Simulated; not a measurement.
# IrMn, a composed functional: a self-consistent calculation at fixed positions

Program: an electronic-structure code (development build), plane waves with its own PAW datasets. The cell is a known structure type with other elements put in, at an estimated volume. It was generated, and needn't be a real material.

## Input

Lengths are in Å, energies in eV and positions fractional. Keys for the starting density, mixing and convergence are left out.

```yaml
crystal:
  lattice:
    - [2.895419, 0.0, 0.0]
    - [0.0, 2.895419, 0.0]
    - [0.0, 0.0, 3.41115]
  atoms:
    - { symbol: Ir, position: [0.0, 0.0, 0.0], spin: 1.0 }
    - { symbol: Mn, position: [0.5, 0.5, 0.5], spin: 4.5 }
kpoints:
  mp_grid: { grid: [4, 4, 3], shift: [0, 0, 0] }
magnetization:
  spin_polarized: true
scf:
  occupations: { method: fermi_dirac }
hamiltonian:
  pseudopotentials: { kind: paw }
  xc: { preset: r2scan0, exx: 0.053 }
basis:
  ecutwfc: 500
```

## Result

The hybrid ran on the mesh above. Its free energy and density were then corrected to a 6×6×5 mesh, by adding the change that an r2SCAN run showed between the two meshes.

- Free energy: -15852.2043 eV per cell, -7926.1021 eV per atom (its zero depends on the PAW datasets)
- Valence electrons: 32
- k-points at the start of the run: 12
- Spin: collinear
- Total spin moment of the cell: about 4.0 μB

Electrons near each atom are the smooth valence density's integral over a sphere (radii in Å: Ir 1.40, Mn 1.40). The spheres may overlap, only waves up to 11 Å⁻¹ are summed, and the values aren't ionic charges. The spin moments are the program's own, from other spheres that don't overlap.

| Atom | Electrons | Spin moment, μB |
|---|---|---|
| Ir 1 | 16.08 | 0.23 |
| Mn 2 | 14.51 | 3.83 |

Long-wave Fourier components of the smooth valence density, as its integral over the cell times exp(-iG·r), in electrons:

| h k l | d, Å | Re | Im |
|---|---|---|---|
| 0 0 1 | 3.411 | 0.07 | 0.00 |
| 0 1 0 | 2.895 | -0.52 | 0.00 |
| 1 0 0 | 2.895 | -0.52 | 0.00 |
| 0 1 1 | 2.207 | 14.9 | 0.00 |
| 0 1 -1 | 2.207 | 14.9 | 0.00 |
| 1 0 1 | 2.207 | 14.9 | 0.00 |
| 1 0 -1 | 2.207 | 14.9 | 0.00 |
| 1 1 0 | 2.047 | 13.6 | 0.00 |
| 1 -1 0 | 2.047 | 13.6 | 0.00 |
| 1 1 1 | 1.756 | -2.16 | 0.00 |
| 1 1 -1 | 1.756 | -2.16 | 0.00 |
| 1 -1 1 | 1.756 | -2.16 | 0.00 |
| 1 -1 -1 | 1.756 | -2.16 | 0.00 |
| 0 0 2 | 1.706 | 10.3 | 0.00 |

This state isn't known to be the ground state.
